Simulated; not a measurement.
# Tb4Pd4Ga4, a composed functional: a self-consistent calculation at fixed positions

Program: an electronic-structure code (development build), plane waves with its own PAW datasets. The cell is a known structure type with other elements put in, at an estimated volume. It was generated, and needn't be a real material.

## Input

Lengths are in Å, energies in eV and positions fractional. Keys for the starting density, mixing and convergence are left out.

```yaml
crystal:
  lattice:
    - [6.828425, 0.0, 0.0]
    - [0.0, 4.361586, 0.0]
    - [0.0, 0.0, 7.556182]
  atoms:
    - { symbol: Tb, position: [0.975, 0.25, 0.697] }
    - { symbol: Tb, position: [0.525, 0.75, 0.197] }
    - { symbol: Tb, position: [0.475, 0.25, 0.803] }
    - { symbol: Tb, position: [0.025, 0.75, 0.303] }
    - { symbol: Pd, position: [0.215, 0.25, 0.107] }
    - { symbol: Pd, position: [0.285, 0.75, 0.607] }
    - { symbol: Pd, position: [0.715, 0.25, 0.393] }
    - { symbol: Pd, position: [0.785, 0.75, 0.893] }
    - { symbol: Ga, position: [0.327, 0.25, 0.415] }
    - { symbol: Ga, position: [0.173, 0.75, 0.915] }
    - { symbol: Ga, position: [0.827, 0.25, 0.085] }
    - { symbol: Ga, position: [0.673, 0.75, 0.585] }
kpoints:
  mp_grid: { grid: [3, 4, 3], shift: [0.0, 0.5, 0.5] }
magnetization:
  spin_polarized: false
scf:
  occupations: { method: fermi_dirac }
  lower_state_search: standard
hamiltonian:
  pseudopotentials: { kind: paw }
  xc: { exchange: r2scan, correlation: pbe }
basis:
  ecutwfc: 500
```

## Result

- Free energy: -82910.3568 eV per cell, -6909.1964 eV per atom (its zero depends on the PAW datasets)
- Energy extrapolated to zero smearing: -82910.1454 eV per cell
- Valence electrons: 200
- k-points at the start of the run: 18 (the crystal's symmetry wasn't imposed)
- Spin: not polarised

Electrons near each atom are the smooth valence density's integral over a sphere (radii in Å: Tb 1.40, Pd 1.40, Ga 1.40). The spheres may overlap, only waves up to 11 Å⁻¹ are summed, and the values aren't ionic charges.

| Atom | Electrons |
|---|---|
| Tb 1 | 16.88 |
| Tb 2 | 16.88 |
| Tb 3 | 16.88 |
| Tb 4 | 16.88 |
| Pd 5 | 17.55 |
| Pd 6 | 17.55 |
| Pd 7 | 17.55 |
| Pd 8 | 17.55 |
| Ga 9 | 12.29 |
| Ga 10 | 12.29 |
| Ga 11 | 12.29 |
| Ga 12 | 12.29 |

Long-wave Fourier components of the smooth valence density, as its integral over the cell times exp(-iG·r), in electrons:

| h k l | d, Å | Re | Im |
|---|---|---|---|
| 1 0 1 | 5.066 | 8.58 | 0.00 |
| 1 0 -1 | 5.066 | 8.58 | 0.00 |
| 0 0 2 | 3.778 | -10.7 | 0.00 |
| 0 1 1 | 3.777 | -3.70 | 0.00 |
| 0 1 -1 | 3.777 | 3.70 | 0.00 |
| 2 0 0 | 3.414 | -20.6 | 0.00 |
| 1 0 2 | 3.306 | -13.3 | 0.00 |
| 1 0 -2 | 3.306 | 13.3 | 0.00 |
| 1 1 1 | 3.305 | -11.6 | 0.00 |
| 1 1 -1 | 3.305 | -11.6 | 0.00 |
| 1 -1 1 | 3.305 | 11.6 | 0.00 |
| 1 -1 -1 | 3.305 | 11.6 | 0.00 |
| 2 0 1 | 3.111 | -11.0 | 0.00 |
| 2 0 -1 | 3.111 | 11.0 | 0.00 |

This state isn't known to be the ground state.
